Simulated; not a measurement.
# P4K4Mg2Se2, a composed functional: a self-consistent calculation at fixed positions

Program: an electronic-structure code (development build), plane waves with its own PAW datasets. The cell is a stack of two films. It was generated, and needn't be a real material.

## Input

Lengths are in Å, energies in eV and positions fractional. Keys for the starting density, mixing and convergence are left out.

```yaml
crystal:
  lattice:
    - [4.055656, 0.002915, -0.004727]
    - [2.030352, 3.498208, 0.002923]
    - [-0.025353, 0.032739, 21.686786]
  atoms:
    - { symbol: P, position: [0.42713, 0.115582, 0.137029] }
    - { symbol: P, position: [0.890127, 0.381398, 0.31591] }
    - { symbol: P, position: [0.170415, 0.763907, 0.485798] }
    - { symbol: P, position: [0.361358, 0.161639, 0.657779] }
    - { symbol: K, position: [0.869422, 0.300181, 0.045508] }
    - { symbol: K, position: [0.121816, 0.723232, 0.228476] }
    - { symbol: K, position: [0.487259, 0.971195, 0.407768] }
    - { symbol: K, position: [0.726901, 0.454907, 0.574617] }
    - { symbol: Mg, position: [0.158218, 0.086348, 0.756076] }
    - { symbol: Mg, position: [0.507111, 0.432112, 0.878008] }
    - { symbol: Se, position: [0.787505, 0.827378, 0.821865] }
    - { symbol: Se, position: [0.150862, 0.128404, 0.940622] }
kpoints:
  mp_grid: { grid: [5, 5, 1], shift: [0.5, 0.5, 0.5] }
magnetization:
  spin_polarized: false
scf:
  occupations: { method: fermi_dirac, width: 0.017 }
  lower_state_search: "off"
hamiltonian:
  pseudopotentials: { kind: paw }
  xc: { exchange: { pbe: 0.81, rpbe: 0.19 }, correlation: lda }
basis:
  ecutwfc: 420
```

## Result

- Free energy: -24210.4258 eV per cell, -2017.5355 eV per atom (its zero depends on the PAW datasets)
- Energy extrapolated to zero smearing: -24210.4167 eV per cell
- Valence electrons: 108
- k-points at the start of the run: 13
- Spin: not polarised

Electrons near each atom are the smooth valence density's integral over a sphere (radii in Å: P 1.39, K 1.40, Mg 1.40, Se 1.40). The spheres may overlap, only waves up to 11 Å⁻¹ are summed, and the values aren't ionic charges.

| Atom | Electrons |
|---|---|
| P 1 | 4.11 |
| P 2 | 4.12 |
| P 3 | 4.21 |
| P 4 | 4.23 |
| K 5 | 8.05 |
| K 6 | 7.97 |
| K 7 | 8.04 |
| K 8 | 8.00 |
| Mg 9 | 8.98 |
| Mg 10 | 9.04 |
| Se 11 | 15.26 |
| Se 12 | 15.18 |

Long-wave Fourier components of the smooth valence density, as its integral over the cell times exp(-iG·r), in electrons:

| h k l | d, Å | Re | Im |
|---|---|---|---|
| 0 0 1 | 21.687 | 17.2 | 20.1 |
| 0 0 2 | 10.843 | -1.12 | 22.5 |
| 0 0 3 | 7.229 | -12.5 | 8.06 |
| 0 0 4 | 5.422 | -3.10 | -3.07 |
| 0 0 5 | 4.337 | 9.95 | -1.34 |
| 0 0 6 | 3.614 | -13.3 | 0.81 |
| 1 1 0 | 3.511 | -4.11 | -16.1 |
| 1 0 0 | 3.506 | 7.17 | -2.15 |
| 0 1 0 | 3.497 | 12.6 | -8.42 |
| 1 1 -1 | 3.466 | -3.28 | 0.00 |
| 1 1 1 | 3.465 | 8.01 | -7.72 |
| 1 0 -1 | 3.463 | 14.3 | -3.45 |
| 1 0 1 | 3.459 | 5.35 | -3.29 |
| 0 1 1 | 3.454 | 9.03 | -4.37 |

This state isn't known to be the ground state.
